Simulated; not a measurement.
# ErPd2In, r2SCAN: a self-consistent calculation at fixed positions

Program: an electronic-structure code (development build), plane waves with its own PAW datasets. The cell is a known structure type with other elements put in, at an estimated volume. It was generated, and needn't be a real material.

## Input

Lengths are in Å, energies in eV and positions fractional. Keys for the starting density, mixing and convergence are left out.

```yaml
crystal:
  lattice:
    - [0.0, 3.315786, 3.315786]
    - [3.315786, 0.0, 3.315786]
    - [3.315786, 3.315786, 0.0]
  atoms:
    - { symbol: Er, position: [0.0, 0.0, 0.0] }
    - { symbol: Pd, position: [0.25, 0.25, 0.25] }
    - { symbol: Pd, position: [0.75, 0.75, 0.75] }
    - { symbol: In, position: [0.5, 0.5, 0.5] }
kpoints:
  mp_grid: { grid: [5, 5, 5], shift: [0.0, 0.0, 0.0] }
magnetization:
  spin_polarized: false
scf:
  occupations: { method: fermi_dirac }
  lower_state_search: standard
hamiltonian:
  pseudopotentials: { kind: paw }
  xc: r2scan
basis:
  ecutwfc: 500
```

## Result

- Free energy: -31683.1200 eV per cell, -7920.7800 eV per atom (its zero depends on the PAW datasets)
- Energy extrapolated to zero smearing: -31682.9042 eV per cell
- Valence electrons: 71
- k-points at the start of the run: 63 (the crystal's symmetry wasn't imposed)
- Spin: not polarised

Electrons near each atom are the smooth valence density's integral over a sphere (radii in Å: Er 1.40, Pd 1.40, In 1.40). The spheres may overlap, only waves up to 11 Å⁻¹ are summed, and the values aren't ionic charges.

| Atom | Electrons |
|---|---|
| Er 1 | 20.14 |
| Pd 2 | 17.40 |
| Pd 3 | 17.40 |
| In 4 | 11.60 |

Long-wave Fourier components of the smooth valence density, as its integral over the cell times exp(-iG·r), in electrons:

| h k l | d, Å | Re | Im |
|---|---|---|---|
| 1 1 1 | 3.829 | 7.55 | 0.00 |
| 0 0 1 | 3.829 | 7.55 | 0.00 |
| 0 1 0 | 3.829 | 7.55 | 0.00 |
| 1 0 0 | 3.829 | 7.55 | 0.00 |
| 0 1 1 | 3.316 | -1.52 | 0.00 |
| 1 0 1 | 3.316 | -1.52 | 0.00 |
| 1 1 0 | 3.316 | -1.52 | 0.00 |
| 1 1 2 | 2.345 | 36.2 | 0.00 |
| 1 2 1 | 2.345 | 36.2 | 0.00 |
| 1 -1 0 | 2.345 | 36.2 | 0.00 |
| 2 1 1 | 2.345 | 36.2 | 0.00 |
| 0 1 -1 | 2.345 | 36.2 | 0.00 |
| 1 0 -1 | 2.345 | 36.2 | 0.00 |
| 0 2 1 | 2.000 | 5.51 | 0.00 |

This state isn't known to be the ground state.
